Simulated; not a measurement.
# Ge6Nb10, PBE: a self-consistent calculation at fixed positions

Program: an electronic-structure code (development build), plane waves with its own PAW datasets. The cell is a slab in vacuum. It was generated, and needn't be a real material.

## Input

Lengths are in Å, energies in eV and positions fractional. Keys for the starting density, mixing and convergence are left out.

```yaml
crystal:
  lattice:
    - [7.359904, 0.0, 0.0]
    - [0.808409, 7.411737, 0.0]
    - [0.0, 0.0, 21.20760587]
  atoms:
    - { symbol: Ge, position: [0.382127, 0.704733, 0.50475739] }
    - { symbol: Ge, position: [0.015743, 0.343644, 0.54091045] }
    - { symbol: Ge, position: [0.474335, 0.119507, 0.4347289] }
    - { symbol: Ge, position: [0.836316, 0.499825, 0.4007996] }
    - { symbol: Ge, position: [0.884391, 0.874053, 0.51936442] }
    - { symbol: Ge, position: [0.975589, 0.937701, 0.41967775] }
    - { symbol: Nb, position: [0.366537, 0.378611, 0.53644966] }
    - { symbol: Nb, position: [0.469156, 0.478274, 0.4232292] }
    - { symbol: Nb, position: [0.77278, 0.209843, 0.48449848] }
    - { symbol: Nb, position: [0.67265, 0.812137, 0.42704838] }
    - { symbol: Nb, position: [0.105737, 0.637963, 0.45766897] }
    - { symbol: Nb, position: [0.173837, 0.035144, 0.51415978] }
    - { symbol: Nb, position: [0.109966, 0.650949, 0.5992004] }
    - { symbol: Nb, position: [0.740325, 0.566302, 0.52423967] }
    - { symbol: Nb, position: [0.537093, 0.996009, 0.55864666] }
    - { symbol: Nb, position: [0.097843, 0.265919, 0.4091186] }
kpoints:
  mp_grid: { grid: [3, 3, 1], shift: [0.5, 0.0, 0.0] }
magnetization:
  spin_polarized: false
scf:
  occupations: { method: fermi_dirac }
  lower_state_search: "off"
hamiltonian:
  pseudopotentials: { kind: paw }
  xc: pbe
efield:
  axis: 3
  dipole_correction: true
  amplitude: -0.184
basis:
  ecutwfc: 420
```

## Result

- Free energy: -71282.4788 eV per cell, -4455.1549 eV per atom (its zero depends on the PAW datasets)
- Energy extrapolated to zero smearing: -71282.2134 eV per cell
- Valence electrons: 214
- k-points at the start of the run: 5
- Spin: not polarised

Electrons near each atom are the smooth valence density's integral over a sphere (radii in Å: Ge 1.40, Nb 1.40). The spheres may overlap, only waves up to 11 Å⁻¹ are summed, and the values aren't ionic charges.

| Atom | Electrons |
|---|---|
| Ge 1 | 13.57 |
| Ge 2 | 13.45 |
| Ge 3 | 13.18 |
| Ge 4 | 13.31 |
| Ge 5 | 13.63 |
| Ge 6 | 13.50 |
| Nb 7 | 11.41 |
| Nb 8 | 11.46 |
| Nb 9 | 11.53 |
| Nb 10 | 11.54 |
| Nb 11 | 11.64 |
| Nb 12 | 11.49 |
| Nb 13 | 11.14 |
| Nb 14 | 11.47 |
| Nb 15 | 11.22 |
| Nb 16 | 11.31 |

Long-wave Fourier components of the smooth valence density, as the integral over the cell of the density times exp(-iG·r), in electrons:

| h k l | d, Å | Re | Im |
|---|---|---|---|
| 0 0 1 | 21.208 | -196 | -19.7 |
| 0 0 2 | 10.604 | 149 | 31.7 |
| 0 1 0 | 7.412 | -8.85 | 5.91 |
| 1 0 0 | 7.316 | 17.8 | 3.38 |
| 0 0 3 | 7.069 | -88.6 | -31.5 |
| 0 1 1 | 6.997 | 1.53 | -4.83 |
| 0 1 -1 | 6.997 | 11.1 | -5.87 |
| 1 0 1 | 6.917 | -5.11 | -4.03 |
| 1 0 -1 | 6.917 | -24.4 | -1.77 |
| 0 1 2 | 6.075 | 6.56 | 3.91 |
| 0 1 -2 | 6.075 | -6.96 | 4.19 |
| 1 0 2 | 6.022 | -8.17 | 2.97 |
| 1 0 -2 | 6.022 | 22.3 | 0.23 |
| 1 1 0 | 5.514 | -10.8 | 8.20 |

This state isn't known to be the ground state.
